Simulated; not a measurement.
# HgO2K2, r2SCAN: a self-consistent calculation at fixed positions

Program: an electronic-structure code (development build), plane waves with its own PAW datasets. The cell is a slab in vacuum. It was generated, and needn't be a real material.

## Input

Lengths are in Å, energies in eV and positions fractional. Keys for the starting density, mixing and convergence are left out.

```yaml
crystal:
  lattice:
    - [7.544432, 0.0, 0.0]
    - [-1.019762, -3.794119, 0.0]
    - [0.0, 0.0, 19.42740437]
  atoms:
    - { symbol: Hg, position: [0.072321, 0.033712, 0.49743045] }
    - { symbol: O, position: [0.820652, 0.918117, 0.52403861] }
    - { symbol: O, position: [0.333383, 0.171404, 0.47144845] }
    - { symbol: K, position: [0.459024, 0.748709, 0.56247372] }
    - { symbol: K, position: [0.684937, 0.339779, 0.43752628] }
kpoints:
  mp_grid: { grid: [3, 5, 1], shift: [0.0, 0.5, 0.0] }
magnetization:
  spin_polarized: false
scf:
  occupations: { method: fermi_dirac }
  lower_state_search: "off"
hamiltonian:
  pseudopotentials: { kind: paw }
  xc: r2scan
efield:
  axis: 3
  dipole_correction: true
  amplitude: -0.039
basis:
  ecutwfc: 500
```

## Result

- Free energy: -18048.9862 eV per cell, -3609.7972 eV per atom (its zero depends on the PAW datasets)
- Energy extrapolated to zero smearing: -18048.9862 eV per cell
- Valence electrons: 50
- k-points at the start of the run: 8
- Spin: not polarised

Electrons near each atom are the smooth valence density's integral over a sphere (radii in Å: Hg 1.40, O 0.95, K 1.40). The spheres may overlap, only waves up to 11 Å⁻¹ are summed, and the values aren't ionic charges.

| Atom | Electrons |
|---|---|
| Hg 1 | 18.96 |
| O 2 | 5.63 |
| O 3 | 5.59 |
| K 4 | 7.83 |
| K 5 | 7.84 |

Long-wave Fourier components of the smooth valence density, as its integral over the cell times exp(-iG·r), in electrons:

| h k l | d, Å | Re | Im |
|---|---|---|---|
| 0 0 1 | 19.427 | -48.0 | -0.49 |
| 0 0 2 | 9.714 | 42.3 | 0.94 |
| 1 0 0 | 7.286 | 5.36 | -2.65 |
| 1 0 1 | 6.822 | -4.70 | 2.05 |
| 1 0 -1 | 6.822 | -7.48 | 3.88 |
| 0 0 3 | 6.476 | -34.2 | -1.31 |
| 1 0 2 | 5.829 | 5.82 | -2.28 |
| 1 0 -2 | 5.829 | 10.3 | -5.38 |
| 0 0 4 | 4.857 | 25.3 | 1.56 |
| 1 0 3 | 4.840 | -8.53 | 3.26 |
| 1 0 -3 | 4.840 | -12.9 | 6.70 |
| 1 0 4 | 4.041 | 12.2 | -4.72 |
| 1 0 -4 | 4.041 | 14.5 | -7.46 |
| 0 0 5 | 3.885 | -17.1 | -1.69 |

This state isn't known to be the ground state.
